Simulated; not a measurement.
# Mn3ZnS, r2SCAN +U: a self-consistent calculation at fixed positions

Program: an electronic-structure code (development build), plane waves with its own PAW datasets. The cell is a known structure type with other elements put in, then strained and with its atoms displaced. It was generated, and needn't be a real material.

## Input

Lengths are in Å, energies in eV and positions fractional. Keys for the starting density, mixing and convergence are left out.

```yaml
crystal:
  lattice:
    - [4.178218, -0.013278, -0.002775]
    - [-0.013278, 4.103123, 0.010661]
    - [-0.002775, 0.010661, 4.156302]
  atoms:
    - { symbol: Mn, position: [0.998868, 0.496473, 0.501971], spin: 4.5 }
    - { symbol: Mn, position: [0.479523, 0.9884, 0.492553], spin: -4.5 }
    - { symbol: Mn, position: [0.512228, 0.502755, 0.003774], spin: 4.5 }
    - { symbol: Zn, position: [0.981824, 0.968758, 0.989777] }
    - { symbol: S, position: [0.487252, 0.457126, 0.49296] }
kpoints:
  mp_grid: { grid: [4, 5, 4], shift: [0.5, 0.0, 0.5] }
magnetization:
  spin_polarized: true
scf:
  occupations: { method: cold, width: 0.1522 }
hamiltonian:
  pseudopotentials: { kind: paw }
  xc: r2scan
  hubbard:
    projectors: all-electron-ortho-atomic
    sites: [{ species: Mn, l: d, u_eff: 6.47 }]
basis:
  ecutwfc: 500
```

## Result

- Free energy: -15933.7714 eV per cell, -3186.7543 eV per atom (its zero depends on the PAW datasets)
- Energy extrapolated to zero smearing: -15933.7715 eV per cell
- Valence electrons: 63
- k-points at the start of the run: 40
- Spin: collinear
- Total spin moment of the cell: about 2.9 μB

Electrons near each atom are the smooth valence density's integral over a sphere (radii in Å: Mn 1.40, Zn 1.40, S 1.32). The spheres may overlap, only waves up to 11 Å⁻¹ are summed, and the values aren't ionic charges. The spin moments are the program's own, from other spheres that don't overlap.

| Atom | Electrons | Spin moment, μB |
|---|---|---|
| Mn 1 | 14.74 | 3.67 |
| Mn 2 | 14.94 | -3.53 |
| Mn 3 | 14.95 | 3.09 |
| Zn 4 | 11.28 | -0.13 |
| S 5 | 6.92 | -0.07 |

Long-wave Fourier components of the smooth valence density, as its integral over the cell times exp(-iG·r), in electrons:

| h k l | d, Å | Re | Im |
|---|---|---|---|
| 1 0 0 | 4.178 | -6.22 | 0.28 |
| 0 0 1 | 4.156 | -6.08 | -0.25 |
| 0 1 0 | 4.103 | -6.36 | 1.70 |
| 1 0 -1 | 2.949 | 0.65 | 1.72 |
| 1 0 1 | 2.945 | 0.42 | 4.73 |
| 1 -1 0 | 2.937 | 0.78 | -2.23 |
| 0 1 1 | 2.928 | 0.26 | 2.29 |
| 1 1 0 | 2.918 | 0.43 | 0.14 |
| 0 1 -1 | 2.912 | 0.44 | 1.71 |
| 1 -1 -1 | 2.404 | 32.3 | -0.93 |
| 1 -1 1 | 2.393 | 32.2 | 0.03 |
| 1 1 1 | 2.391 | 31.5 | 3.26 |
| 1 1 -1 | 2.385 | 31.9 | 2.35 |
| 2 0 0 | 2.089 | 30.7 | 2.59 |

This state isn't known to be the ground state.
